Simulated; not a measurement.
# Mn2Ni4O8, PBE +U: a self-consistent calculation at fixed positions

Program: an electronic-structure code (development build), plane waves with its own PAW datasets. The cell is a known structure type with other elements put in, at an estimated volume. It was generated, and needn't be a real material.

## Input

Lengths are in Å, energies in eV and positions fractional. Keys for the starting density, mixing and convergence are left out.

```yaml
crystal:
  lattice:
    - [0.0, 4.04099157, 4.04099157]
    - [4.04099157, 0.0, 4.04099157]
    - [4.04099157, 4.04099157, 0.0]
  atoms:
    - { symbol: Mn, position: [0.125, 0.125, 0.125] }
    - { symbol: Mn, position: [0.875, 0.875, 0.875] }
    - { symbol: Ni, position: [0.5, 0.5, 0.5] }
    - { symbol: Ni, position: [0.0, 0.5, 0.5] }
    - { symbol: Ni, position: [0.5, 0.5, 0.0] }
    - { symbol: Ni, position: [0.5, 0.0, 0.5] }
    - { symbol: O, position: [0.2662, 0.2662, 0.2662] }
    - { symbol: O, position: [0.2986, 0.7338, 0.7338] }
    - { symbol: O, position: [0.2662, 0.2662, 0.7014] }
    - { symbol: O, position: [0.7338, 0.2986, 0.7338] }
    - { symbol: O, position: [0.7014, 0.2662, 0.2662] }
    - { symbol: O, position: [0.7338, 0.7338, 0.7338] }
    - { symbol: O, position: [0.2662, 0.7014, 0.2662] }
    - { symbol: O, position: [0.7338, 0.7338, 0.2986] }
kpoints:
  mp_grid: { grid: [4, 4, 4], shift: [0.0, 0.0, 0.0] }
magnetization:
  spin_polarized: true
scf:
  occupations: { method: fermi_dirac, width: 0.0263 }
hamiltonian:
  pseudopotentials: { kind: paw }
  xc: pbe
  hubbard:
    projectors: all-electron-ortho-atomic
    sites:
      - { species: Mn, l: d, u_eff: 4.65 }
      - { species: Ni, l: d, u_eff: 3.01 }
basis:
  ecutwfc: 420
```

## Result

- Free energy: -35681.5039 eV per cell, -2548.6788 eV per atom (its zero depends on the PAW datasets)
- Energy extrapolated to zero smearing: -35681.4939 eV per cell
- Valence electrons: 150
- k-points at the start of the run: 36 (the crystal's symmetry wasn't imposed)
- Spin: collinear
- Total spin moment of the cell: about 4.0 μB

Electrons near each atom are the smooth valence density's integral over a sphere (radii in Å: Mn 1.40, Ni 1.38, O 0.95). The spheres may overlap, only waves up to 11 Å⁻¹ are summed, and the values aren't ionic charges. The spin moments are the program's own, from other spheres that don't overlap.

| Atom | Electrons | Spin moment, μB |
|---|---|---|
| Mn 1 | 14.61 | 3.87 |
| Mn 2 | 14.64 | -3.87 |
| Ni 3 | 18.89 | 0.95 |
| Ni 4 | 18.89 | 0.95 |
| Ni 5 | 18.89 | 0.95 |
| Ni 6 | 18.89 | 0.95 |
| O 7 | 5.76 | -0.04 |
| O 8 | 5.77 | 0.04 |
| O 9 | 5.76 | -0.04 |
| O 10 | 5.77 | 0.04 |
| O 11 | 5.76 | -0.04 |
| O 12 | 5.77 | 0.04 |
| O 13 | 5.76 | -0.04 |
| O 14 | 5.77 | 0.04 |

Long-wave Fourier components of the smooth valence density, as its integral over the cell times exp(-iG·r), in electrons:

| h k l | d, Å | Re | Im |
|---|---|---|---|
| 0 0 1 | 4.666 | -20.2 | 0.04 |
| 0 1 0 | 4.666 | -20.2 | 0.04 |
| 1 0 0 | 4.666 | -20.2 | 0.04 |
| 1 1 1 | 4.666 | 20.2 | 0.04 |
| 0 1 1 | 4.041 | 0.00 | 0.02 |
| 1 0 1 | 4.041 | 0.00 | 0.02 |
| 1 1 0 | 4.041 | 0.00 | 0.02 |
| 0 1 -1 | 2.857 | 21.4 | 0.00 |
| 1 0 -1 | 2.857 | 21.4 | 0.00 |
| 1 1 2 | 2.857 | -21.4 | 0.00 |
| 1 -1 0 | 2.857 | 21.4 | 0.00 |
| 1 2 1 | 2.857 | -21.4 | 0.00 |
| 2 1 1 | 2.857 | -21.4 | 0.00 |
| 0 1 2 | 2.437 | -35.2 | 0.00 |

This state isn't known to be the ground state.
